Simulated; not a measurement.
# Ag4Te4Sm4, r2SCAN: a self-consistent calculation at fixed positions

Program: an electronic-structure code (development build), plane waves with its own PAW datasets. The cell is a known structure type with other elements put in, at an estimated volume. It was generated, and needn't be a real material.

## Input

Lengths are in Å, energies in eV and positions fractional. Keys for the starting density, mixing and convergence are left out.

```yaml
crystal:
  lattice:
    - [4.36085092, -2.51773832, 10.46668571]
    - [-2.18042546, 3.77661248, 0.0]
    - [4.36085092, 2.51773832, -10.46668571]
  atoms:
    - { symbol: Ag, position: [0.2318, 0.2318, 0.8841] }
    - { symbol: Ag, position: [0.7318, 0.2318, 0.3841] }
    - { symbol: Ag, position: [0.2682, 0.7682, 0.6159] }
    - { symbol: Ag, position: [0.7682, 0.7682, 0.1159] }
    - { symbol: Te, position: [0.1034, 0.6034, 0.1983] }
    - { symbol: Te, position: [0.6034, 0.6034, 0.6983] }
    - { symbol: Te, position: [0.3966, 0.3966, 0.3017] }
    - { symbol: Te, position: [0.8966, 0.3966, 0.8017] }
    - { symbol: Sm, position: [0.277, 0.777, 0.1115], spin: 5.0 }
    - { symbol: Sm, position: [0.777, 0.777, 0.6115], spin: 5.0 }
    - { symbol: Sm, position: [0.223, 0.223, 0.3885], spin: 5.0 }
    - { symbol: Sm, position: [0.723, 0.223, 0.8885], spin: 5.0 }
kpoints:
  mp_grid: { grid: [3, 5, 3], shift: [0.0, 0.5, 0.5] }
magnetization:
  spin_polarized: true
scf:
  occupations: { method: fermi_dirac }
hamiltonian:
  pseudopotentials: { kind: paw }
  xc: r2scan
basis:
  ecutwfc: 500
```

## Result

- Free energy: -91421.3481 eV per cell, -7618.4457 eV per atom (its zero depends on the PAW datasets)
- Energy extrapolated to zero smearing: -91421.1899 eV per cell
- Valence electrons: 204
- k-points at the start of the run: 23 (the crystal's symmetry wasn't imposed)
- Spin: collinear

Electrons near each atom are the smooth valence density's integral over a sphere (radii in Å: Ag 1.40, Te 1.40, Sm 1.40). The spheres may overlap, only waves up to 11 Å⁻¹ are summed, and the values aren't ionic charges. The spin moments are the program's own, from other spheres that don't overlap.

| Atom | Electrons | Spin moment, μB |
|---|---|---|
| Ag 1 | 17.96 | -0.03 |
| Ag 2 | 17.96 | -0.03 |
| Ag 3 | 17.96 | -0.03 |
| Ag 4 | 17.96 | -0.03 |
| Te 5 | 14.71 | -0.07 |
| Te 6 | 14.71 | -0.07 |
| Te 7 | 14.71 | -0.07 |
| Te 8 | 14.71 | -0.07 |
| Sm 9 | 14.20 | 5.29 |
| Sm 10 | 14.20 | 5.29 |
| Sm 11 | 14.20 | 5.29 |
| Sm 12 | 14.20 | 5.29 |

Long-wave Fourier components of the smooth valence density, as its integral over the cell times exp(-iG·r), in electrons:

| h k l | d, Å | Re | Im |
|---|---|---|---|
| 1 0 -1 | 10.467 | 38.5 | 0.00 |
| 2 0 -2 | 5.233 | -27.3 | 0.00 |
| 1 -1 -1 | 3.750 | -2.91 | 0.01 |
| 1 -1 1 | 3.750 | -2.91 | 0.01 |
| 1 0 1 | 3.750 | -2.91 | 0.00 |
| 0 1 0 | 3.672 | -21.7 | 0.00 |
| 2 -1 0 | 3.672 | -21.7 | 0.00 |
| 0 0 2 | 3.672 | -21.7 | 0.00 |
| 3 0 -3 | 3.489 | 4.36 | 0.00 |
| 2 -1 -2 | 3.403 | -79.1 | 0.02 |
| 0 1 -2 | 3.403 | -79.1 | -0.02 |
| 2 0 0 | 3.403 | -79.1 | 0.00 |
| 1 1 -1 | 3.236 | -52.3 | 0.01 |
| 1 0 -3 | 3.236 | -52.4 | 0.00 |

This state isn't known to be the ground state. An open f shell has many self-consistent states, and a run often ends in a higher one.
